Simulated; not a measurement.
# O6B2Tl6, revPBE: a self-consistent calculation at fixed positions

Program: an electronic-structure code (development build), plane waves with its own PAW datasets. The cell matches entry 1511279 of the Crystallography Open Database, at 1.025 times its volume per atom.

## Input

Lengths are in Å, energies in eV and positions fractional. Keys for the starting density, mixing and convergence are left out.

```yaml
crystal:
  lattice:
    - [9.352366, 0.0, 0.0]
    - [-4.676183, 8.099391, 0.0]
    - [0.0, 0.0, 3.806488]
  atoms:
    - { symbol: O, position: [0.5695, 0.1593, 0.25] }
    - { symbol: O, position: [0.4102, 0.5695, 0.75] }
    - { symbol: O, position: [0.8407, 0.4102, 0.25] }
    - { symbol: O, position: [0.4305, 0.8407, 0.75] }
    - { symbol: O, position: [0.5898, 0.4305, 0.25] }
    - { symbol: O, position: [0.1593, 0.5898, 0.75] }
    - { symbol: B, position: [0.6667, 0.3333, 0.25] }
    - { symbol: B, position: [0.3334, 0.6667, 0.75] }
    - { symbol: Tl, position: [0.2963, 0.3551, 0.25] }
    - { symbol: Tl, position: [0.9412, 0.2963, 0.75] }
    - { symbol: Tl, position: [0.6449, 0.9412, 0.25] }
    - { symbol: Tl, position: [0.7037, 0.6449, 0.75] }
    - { symbol: Tl, position: [0.0588, 0.7037, 0.25] }
    - { symbol: Tl, position: [0.3551, 0.0588, 0.75] }
kpoints:
  mp_grid: { grid: [3, 3, 5], shift: [0.0, 0.0, 0.5] }
magnetization:
  spin_polarized: false
scf:
  occupations: { method: fermi_dirac }
  lower_state_search: "off"
hamiltonian:
  pseudopotentials: { kind: paw }
  xc: revpbe
basis:
  ecutwfc: 420
```

## Result

- Free energy: -72458.4994 eV per cell, -5175.6071 eV per atom (its zero depends on the PAW datasets)
- Energy extrapolated to zero smearing: -72458.4994 eV per cell
- Valence electrons: 120
- k-points at the start of the run: 15
- Spin: not polarised

Electrons near each atom are the smooth valence density's integral over a sphere (radii in Å: O 0.95, B 1.15, Tl 1.40). The spheres may overlap, only waves up to 11 Å⁻¹ are summed, and the values aren't ionic charges.

| Atom | Electrons |
|---|---|
| O 1 | 5.78 |
| O 2 | 5.78 |
| O 3 | 5.78 |
| O 4 | 5.78 |
| O 5 | 5.77 |
| O 6 | 5.77 |
| B 7 | 4.90 |
| B 8 | 4.90 |
| Tl 9 | 11.18 |
| Tl 10 | 11.18 |
| Tl 11 | 11.18 |
| Tl 12 | 11.18 |
| Tl 13 | 11.18 |
| Tl 14 | 11.18 |

Long-wave Fourier components of the smooth valence density, as its integral over the cell times exp(-iG·r), in electrons:

| h k l | d, Å | Re | Im |
|---|---|---|---|
| 0 1 0 | 8.099 | -15.9 | 0.00 |
| 1 0 0 | 8.099 | -15.9 | 0.00 |
| 1 -1 0 | 8.099 | -15.9 | 0.00 |
| 1 1 0 | 4.676 | -13.3 | 0.00 |
| 1 -2 0 | 4.676 | -13.3 | 0.00 |
| 2 -1 0 | 4.676 | -13.3 | 0.00 |
| 0 2 0 | 4.050 | -1.28 | 0.00 |
| 2 0 0 | 4.050 | -1.28 | 0.00 |
| 2 -2 0 | 4.050 | -1.28 | 0.00 |
| 0 1 1 | 3.445 | -11.8 | 0.00 |
| 0 1 -1 | 3.445 | 11.8 | 0.00 |
| 1 0 1 | 3.445 | 11.8 | 0.00 |
| 1 0 -1 | 3.445 | -11.8 | 0.00 |
| 1 -1 1 | 3.445 | -11.8 | 0.00 |

This state isn't known to be the ground state.
